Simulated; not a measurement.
# Bi6Zn8Na2, r2SCAN: a self-consistent calculation at fixed positions

Program: an electronic-structure code (development build), plane waves with its own PAW datasets. The cell is a known structure type with other elements put in, then strained and with its atoms displaced. It was generated, and needn't be a real material.

## Input

Lengths are in Å, energies in eV and positions fractional. Keys for the starting density, mixing and convergence are left out.

```yaml
crystal:
  lattice:
    - [4.510676, -0.023292, 0.023912]
    - [2.235161, 3.896412, 0.01176]
    - [0.126226, -0.001193, 23.554101]
  atoms:
    - { symbol: Bi, position: [0.656287, 0.690851, 0.750865] }
    - { symbol: Bi, position: [0.308075, 0.36605, 0.25289] }
    - { symbol: Bi, position: [0.667299, 0.688774, 0.090544] }
    - { symbol: Bi, position: [0.312962, 0.353091, 0.587167] }
    - { symbol: Bi, position: [0.68983, 0.674775, 0.418541] }
    - { symbol: Bi, position: [0.355252, 0.319908, 0.914695] }
    - { symbol: Zn, position: [0.701577, 0.634435, 0.616499] }
    - { symbol: Zn, position: [0.341452, 0.324179, 0.111882] }
    - { symbol: Zn, position: [0.679085, 0.657543, 0.88403] }
    - { symbol: Zn, position: [0.348567, 0.324566, 0.38355] }
    - { symbol: Zn, position: [0.679242, 0.646479, 0.199155] }
    - { symbol: Zn, position: [0.328032, 0.348282, 0.697081] }
    - { symbol: Zn, position: [0.675603, 0.674794, 0.308111] }
    - { symbol: Zn, position: [0.322805, 0.338358, 0.797541] }
    - { symbol: Na, position: [0.008942, 0.996009, 0.999251] }
    - { symbol: Na, position: [0.988804, 0.005214, 0.500024] }
kpoints:
  mp_grid: { grid: [5, 5, 1], shift: [0.0, 0.5, 0.0] }
magnetization:
  spin_polarized: false
scf:
  occupations: { method: cold, width: 0.1109 }
  lower_state_search: "off"
hamiltonian:
  pseudopotentials: { kind: paw }
  xc: r2scan
basis:
  ecutwfc: 500
```

## Result

- Free energy: -104048.9779 eV per cell, -6503.0611 eV per atom (its zero depends on the PAW datasets)
- Energy extrapolated to zero smearing: -104048.9774 eV per cell
- Valence electrons: 204
- k-points at the start of the run: 13
- Spin: not polarised

Electrons near each atom are the smooth valence density's integral over a sphere (radii in Å: Bi 1.40, Zn 1.40, Na 1.40). The spheres may overlap, only waves up to 11 Å⁻¹ are summed, and the values aren't ionic charges.

| Atom | Electrons |
|---|---|
| Bi 1 | 12.96 |
| Bi 2 | 12.94 |
| Bi 3 | 13.10 |
| Bi 4 | 13.09 |
| Bi 5 | 13.06 |
| Bi 6 | 13.03 |
| Zn 7 | 11.21 |
| Zn 8 | 11.20 |
| Zn 9 | 11.15 |
| Zn 10 | 11.15 |
| Zn 11 | 11.21 |
| Zn 12 | 11.25 |
| Zn 13 | 11.21 |
| Zn 14 | 11.22 |
| Na 15 | 8.22 |
| Na 16 | 8.22 |

Long-wave Fourier components of the smooth valence density, as its integral over the cell times exp(-iG·r), in electrons:

| h k l | d, Å | Re | Im |
|---|---|---|---|
| 0 0 1 | 23.553 | -1.18 | 0.53 |
| 0 0 2 | 11.777 | -15.4 | 0.13 |
| 0 0 3 | 7.851 | 1.04 | -1.74 |
| 0 0 4 | 5.888 | -17.8 | -0.07 |
| 0 0 5 | 4.711 | -2.18 | 1.64 |
| 0 0 6 | 3.925 | -44.7 | 4.57 |
| 1 0 0 | 3.924 | -48.4 | 1.99 |
| 0 1 0 | 3.908 | -55.3 | 1.30 |
| 1 1 0 | 3.889 | -56.6 | 3.73 |
| 1 0 1 | 3.877 | 7.31 | -1.75 |
| 1 0 -1 | 3.865 | -13.7 | -0.57 |
| 0 1 -1 | 3.855 | -7.15 | 0.22 |
| 0 1 1 | 3.855 | 13.5 | -0.90 |
| 1 1 1 | 3.843 | -7.95 | -0.26 |

This state isn't known to be the ground state.
